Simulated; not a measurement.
# S8Y4K2Cu2, a composed functional +U: a self-consistent calculation at fixed positions

Program: an electronic-structure code (development build), plane waves with its own PAW datasets. The cell is strained, with displaced atoms. It was generated, and needn't be a real material. It carries a charge of +1 e.

## Input

Lengths are in Å, energies in eV and positions fractional. Keys for the starting density, mixing and convergence are left out.

```yaml
crystal:
  lattice:
    - [3.926342, -0.001952, 0.031545]
    - [1.966471, -6.570752, -0.119674]
    - [-0.109224, -0.27745, -13.227654]
  atoms:
    - { symbol: S, position: [0.285058, 0.46262, 0.391462] }
    - { symbol: S, position: [0.734917, 0.523107, 0.89124] }
    - { symbol: S, position: [0.733531, 0.527062, 0.610911] }
    - { symbol: S, position: [0.276384, 0.4648, 0.110015] }
    - { symbol: "Y", position: [0.362359, 0.258789, 0.937464] }
    - { symbol: "Y", position: [0.649819, 0.7316, 0.441057] }
    - { symbol: "Y", position: [0.635676, 0.732065, 0.063922] }
    - { symbol: "Y", position: [0.378243, 0.263161, 0.559766] }
    - { symbol: S, position: [0.987769, 0.993875, 0.004412] }
    - { symbol: S, position: [0.986835, 0.008381, 0.496597] }
    - { symbol: K, position: [0.108192, 0.777228, 0.757139] }
    - { symbol: K, position: [0.897281, 0.227025, 0.2491] }
    - { symbol: S, position: [0.412447, 0.128356, 0.752948] }
    - { symbol: S, position: [0.578841, 0.876858, 0.246528] }
    - { symbol: Cu, position: [0.84239, 0.326129, 0.752115] }
    - { symbol: Cu, position: [0.156309, 0.671794, 0.245674] }
kpoints:
  mp_grid: { grid: [5, 3, 2], shift: [0.5, 0.0, 0.5] }
magnetization:
  spin_polarized: false
scf:
  occupations: { method: fermi_dirac }
  lower_state_search: "off"
hamiltonian:
  pseudopotentials: { kind: paw }
  xc: { exchange: b88, correlation: lyp }
  hubbard:
    projectors: all-electron-ortho-atomic
    sites: [{ species: Cu, l: d, u_eff: 6.49 }]
total_charge: 1
basis:
  ecutwfc: 420
```

## Result

- Free energy: -39086.8893 eV per cell, -2442.9306 eV per atom (its zero depends on the PAW datasets)
- Energy extrapolated to zero smearing: -39086.8003 eV per cell
- Valence electrons: 147
- k-points at the start of the run: 15
- Spin: not polarised

Electrons near each atom are the smooth valence density's integral over a sphere (radii in Å: S 1.32, Y 1.40, K 1.40, Cu 1.40). The spheres may overlap, only waves up to 11 Å⁻¹ are summed, and the values aren't ionic charges.

| Atom | Electrons |
|---|---|
| S 1 | 5.49 |
| S 2 | 5.49 |
| S 3 | 5.51 |
| S 4 | 5.48 |
| Y 5 | 8.92 |
| Y 6 | 8.87 |
| Y 7 | 8.93 |
| Y 8 | 8.92 |
| S 9 | 5.44 |
| S 10 | 5.41 |
| K 11 | 7.87 |
| K 12 | 7.88 |
| S 13 | 5.48 |
| S 14 | 5.44 |
| Cu 15 | 18.87 |
| Cu 16 | 18.77 |

Eigenvalues of the Hubbard occupation matrices (for one spin):

- Cu 15 3d: 0.97 0.98 0.98 0.99 0.99
- Cu 16 3d: 0.97 0.98 0.98 0.99 0.99

Long-wave Fourier components of the smooth valence density, as the integral over the cell of the density times exp(-iG·r), in electrons:

| h k l | d, Å | Re | Im |
|---|---|---|---|
| 0 0 1 | 13.218 | 1.25 | -0.29 |
| 0 0 2 | 6.609 | -21.2 | -0.23 |
| 0 1 0 | 6.566 | -20.2 | -1.13 |
| 0 1 1 | 5.980 | 34.0 | 1.12 |
| 0 1 -1 | 5.785 | -33.6 | 0.67 |
| 0 1 2 | 4.758 | 12.3 | 0.42 |
| 0 1 -2 | 4.564 | 9.17 | -0.43 |
| 0 0 3 | 4.406 | -4.52 | -0.66 |
| 1 1 0 | 3.763 | 5.76 | 0.73 |
| 1 0 0 | 3.760 | 8.97 | 1.15 |
| 0 1 3 | 3.731 | 0.37 | -1.41 |
| 1 0 -1 | 3.643 | 17.8 | -0.90 |
| 1 1 -1 | 3.623 | -19.6 | -0.63 |
| 1 1 1 | 3.616 | 19.9 | 0.10 |

This state isn't known to be the ground state.
